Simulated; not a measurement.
# Br8Sr4, PBE: a self-consistent calculation at fixed positions

Program: an electronic-structure code (development build), plane waves with its own PAW datasets. The cell is a slab in vacuum. It was generated, and needn't be a real material.

## Input

Lengths are in Å, energies in eV and positions fractional. Keys for the starting density, mixing and convergence are left out.

```yaml
crystal:
  lattice:
    - [9.401869, 0.0, 0.0]
    - [-0.000732, -4.395137, 0.0]
    - [0.0, 0.0, 28.56782393]
  atoms:
    - { symbol: Br, position: [0.145581, 0.167761, 0.44248463] }
    - { symbol: Br, position: [0.883502, 0.814729, 0.35287811] }
    - { symbol: Br, position: [0.609263, 0.734711, 0.56619156] }
    - { symbol: Br, position: [0.34636, 0.279602, 0.65616804] }
    - { symbol: Br, position: [0.846609, 0.166417, 0.65605939] }
    - { symbol: Br, position: [0.180066, 0.775516, 0.56335891] }
    - { symbol: Br, position: [0.379035, 0.70975, 0.34430135] }
    - { symbol: Br, position: [0.662644, 0.218205, 0.46304599] }
    - { symbol: Sr, position: [0.093012, 0.337547, 0.31762021] }
    - { symbol: Sr, position: [0.924481, 0.679538, 0.47786324] }
    - { symbol: Sr, position: [0.567336, 0.730606, 0.68237979] }
    - { symbol: Sr, position: [0.392124, 0.257938, 0.52090329] }
kpoints:
  mp_grid: { grid: [2, 4, 1], shift: [0.5, 0.5, 0.0] }
magnetization:
  spin_polarized: false
scf:
  occupations: { method: fermi_dirac }
hamiltonian:
  pseudopotentials: { kind: paw }
  xc: pbe
basis:
  ecutwfc: 420
```

## Result

- Free energy: -36462.9932 eV per cell, -3038.5828 eV per atom (its zero depends on the PAW datasets)
- Energy extrapolated to zero smearing: -36462.9811 eV per cell
- Valence electrons: 96
- k-points at the start of the run: 4
- Spin: not polarised

Electrons near each atom are the smooth valence density's integral over a sphere (radii in Å: Br 1.40, Sr 1.40). The spheres may overlap, only waves up to 11 Å⁻¹ are summed, and the values aren't ionic charges.

| Atom | Electrons |
|---|---|
| Br 1 | 6.08 |
| Br 2 | 6.05 |
| Br 3 | 6.06 |
| Br 4 | 6.05 |
| Br 5 | 5.99 |
| Br 6 | 6.05 |
| Br 7 | 5.98 |
| Br 8 | 6.08 |
| Sr 9 | 7.91 |
| Sr 10 | 7.89 |
| Sr 11 | 7.91 |
| Sr 12 | 7.93 |

Long-wave Fourier components of the smooth valence density, as its integral over the cell times exp(-iG·r), in electrons:

| h k l | d, Å | Re | Im |
|---|---|---|---|
| 0 0 1 | 28.568 | -69.6 | 1.71 |
| 0 0 2 | 14.284 | 16.7 | -2.03 |
| 0 0 3 | 9.523 | 13.9 | 1.04 |
| 1 0 0 | 9.402 | -1.42 | -4.21 |
| 1 0 1 | 8.931 | -5.68 | -13.8 |
| 1 0 -1 | 8.931 | 7.27 | 19.7 |
| 1 0 2 | 7.853 | 3.75 | 17.3 |
| 1 0 -2 | 7.853 | -3.31 | -18.1 |
| 0 0 4 | 7.142 | -3.14 | 0.06 |
| 1 0 3 | 6.690 | 6.38 | -6.57 |
| 1 0 -3 | 6.690 | -6.78 | 4.60 |
| 0 0 5 | 5.714 | -23.1 | -0.59 |
| 1 0 4 | 5.687 | -14.0 | -2.12 |
| 1 0 -4 | 5.687 | 12.1 | 3.33 |

This state isn't known to be the ground state.
